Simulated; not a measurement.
# O6YLi6, a composed functional: a self-consistent calculation at fixed positions

Program: an electronic-structure code (development build), plane waves with its own PAW datasets. The cell is a known structure type with other elements put in, at an estimated volume. It was generated, and needn't be a real material.

## Input

Lengths are in Å, energies in eV and positions fractional. Keys for the starting density, mixing and convergence are left out.

```yaml
crystal:
  lattice:
    - [4.243674, 2.450083, 2.494566]
    - [-4.243674, 2.450083, 2.494566]
    - [0.0, -4.900176, 2.494566]
  atoms:
    - { symbol: O, position: [0.285, 0.871, 0.285] }
    - { symbol: O, position: [0.285, 0.285, 0.871] }
    - { symbol: O, position: [0.871, 0.285, 0.285] }
    - { symbol: O, position: [0.715, 0.129, 0.715] }
    - { symbol: O, position: [0.129, 0.715, 0.715] }
    - { symbol: O, position: [0.715, 0.715, 0.129] }
    - { symbol: "Y", position: [0.0, 0.0, 0.0] }
    - { symbol: Li, position: [0.34, 0.66, 0.0] }
    - { symbol: Li, position: [0.0, 0.34, 0.66] }
    - { symbol: Li, position: [0.66, 0.0, 0.34] }
    - { symbol: Li, position: [0.66, 0.34, 0.0] }
    - { symbol: Li, position: [0.0, 0.66, 0.34] }
    - { symbol: Li, position: [0.34, 0.0, 0.66] }
kpoints:
  mp_grid: { grid: [4, 4, 4], shift: [0.5, 0.5, 0.5] }
magnetization:
  spin_polarized: false
scf:
  occupations: { method: fermi_dirac, width: 0.0121 }
  lower_state_search: "off"
hamiltonian:
  pseudopotentials: { kind: paw }
  xc: { exchange: slater, correlation: lda }
basis:
  ecutwfc: 420
```

## Result

- Free energy: -8294.5082 eV per cell, -638.0391 eV per atom (its zero depends on the PAW datasets)
- Energy extrapolated to zero smearing: -8294.5038 eV per cell
- Valence electrons: 65
- k-points at the start of the run: 10
- Spin: not polarised

Electrons near each atom are the smooth valence density's integral over a sphere (radii in Å: O 0.95, Y 1.40, Li 1.40). The spheres may overlap, only waves up to 11 Å⁻¹ are summed, and the values aren't ionic charges.

| Atom | Electrons |
|---|---|
| O 1 | 5.54 |
| O 2 | 5.54 |
| O 3 | 5.54 |
| O 4 | 5.54 |
| O 5 | 5.54 |
| O 6 | 5.54 |
| Y 7 | 9.03 |
| Li 8 | 3.96 |
| Li 9 | 3.96 |
| Li 10 | 3.96 |
| Li 11 | 3.96 |
| Li 12 | 3.96 |
| Li 13 | 3.96 |

Long-wave Fourier components of the smooth valence density, as its integral over the cell times exp(-iG·r), in electrons:

| h k l | d, Å | Re | Im |
|---|---|---|---|
| 0 0 1 | 5.244 | 10.6 | 0.00 |
| 0 1 0 | 5.244 | 10.6 | 0.00 |
| 1 0 0 | 5.244 | 10.6 | 0.00 |
| 0 1 -1 | 4.244 | -7.09 | 0.00 |
| 1 0 -1 | 4.244 | -7.09 | 0.00 |
| 1 -1 0 | 4.244 | -7.09 | 0.00 |
| 0 1 1 | 3.335 | 7.69 | 0.00 |
| 1 1 0 | 3.335 | 7.69 | 0.00 |
| 1 0 1 | 3.335 | 7.69 | 0.00 |
| 1 1 -1 | 3.299 | 16.6 | 0.00 |
| 1 -1 1 | 3.299 | 16.6 | 0.00 |
| 1 -1 -1 | 3.299 | 16.6 | 0.00 |
| 0 0 2 | 2.622 | -10.1 | 0.00 |
| 0 2 0 | 2.622 | -10.1 | 0.00 |

This state isn't known to be the ground state.
